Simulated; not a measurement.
# Bi2SrS2, PBE: a self-consistent calculation at fixed positions

Program: an electronic-structure code (development build), plane waves with its own PAW datasets. The cell is a known structure type with other elements put in, then strained and with its atoms displaced. It was generated, and needn't be a real material.

## Input

Lengths are in Å, energies in eV and positions fractional. Keys for the starting density, mixing and convergence are left out.

```yaml
crystal:
  lattice:
    - [2.204507, 3.87664, -0.020384]
    - [-2.40753, 3.993855, 0.100168]
    - [-0.199584, 0.076261, 7.283118]
  atoms:
    - { symbol: Bi, position: [0.327319, 0.305354, 0.346627] }
    - { symbol: Bi, position: [0.600204, 0.729483, 0.666467] }
    - { symbol: Sr, position: [0.961742, 0.124798, 0.938162] }
    - { symbol: S, position: [0.259992, 0.41304, 0.708099] }
    - { symbol: S, position: [0.694746, 0.66222, 0.275059] }
kpoints:
  mp_grid: { grid: [5, 5, 3], shift: [0.5, 0.0, 0.0] }
magnetization:
  spin_polarized: false
scf:
  occupations: { method: cold, width: 0.0294 }
  lower_state_search: "off"
hamiltonian:
  pseudopotentials: { kind: paw }
  xc: pbe
basis:
  ecutwfc: 420
```

## Result

- Free energy: -30141.1470 eV per cell, -6028.2294 eV per atom (its zero depends on the PAW datasets)
- Energy extrapolated to zero smearing: -30141.1470 eV per cell
- Valence electrons: 52
- k-points at the start of the run: 38
- Spin: not polarised

Electrons near each atom are the smooth valence density's integral over a sphere (radii in Å: Bi 1.40, Sr 1.40, S 1.32). The spheres may overlap, only waves up to 11 Å⁻¹ are summed, and the values aren't ionic charges.

| Atom | Electrons |
|---|---|
| Bi 1 | 12.86 |
| Bi 2 | 12.98 |
| Sr 3 | 8.09 |
| S 4 | 5.49 |
| S 5 | 5.35 |

Long-wave Fourier components of the smooth valence density, as its integral over the cell times exp(-iG·r), in electrons:

| h k l | d, Å | Re | Im |
|---|---|---|---|
| 0 0 1 | 7.274 | -8.49 | 3.70 |
| 0 1 0 | 4.062 | -5.79 | -2.51 |
| 1 1 0 | 3.931 | -10.5 | -4.21 |
| 1 0 0 | 3.888 | -8.42 | -1.64 |
| 0 0 2 | 3.637 | -10.2 | 3.99 |
| 0 1 1 | 3.635 | -2.19 | -1.24 |
| 1 1 1 | 3.486 | 18.8 | 0.75 |
| 1 0 -1 | 3.480 | 16.7 | 3.44 |
| 0 1 -1 | 3.465 | 15.7 | -5.09 |
| 1 1 -1 | 3.432 | 2.34 | -6.22 |
| 1 0 1 | 3.379 | 5.44 | 3.37 |
| 0 1 2 | 2.789 | 19.8 | -2.90 |
| 1 0 -2 | 2.704 | 0.59 | -3.68 |
| 1 1 2 | 2.695 | 0.73 | 0.73 |

This state isn't known to be the ground state.
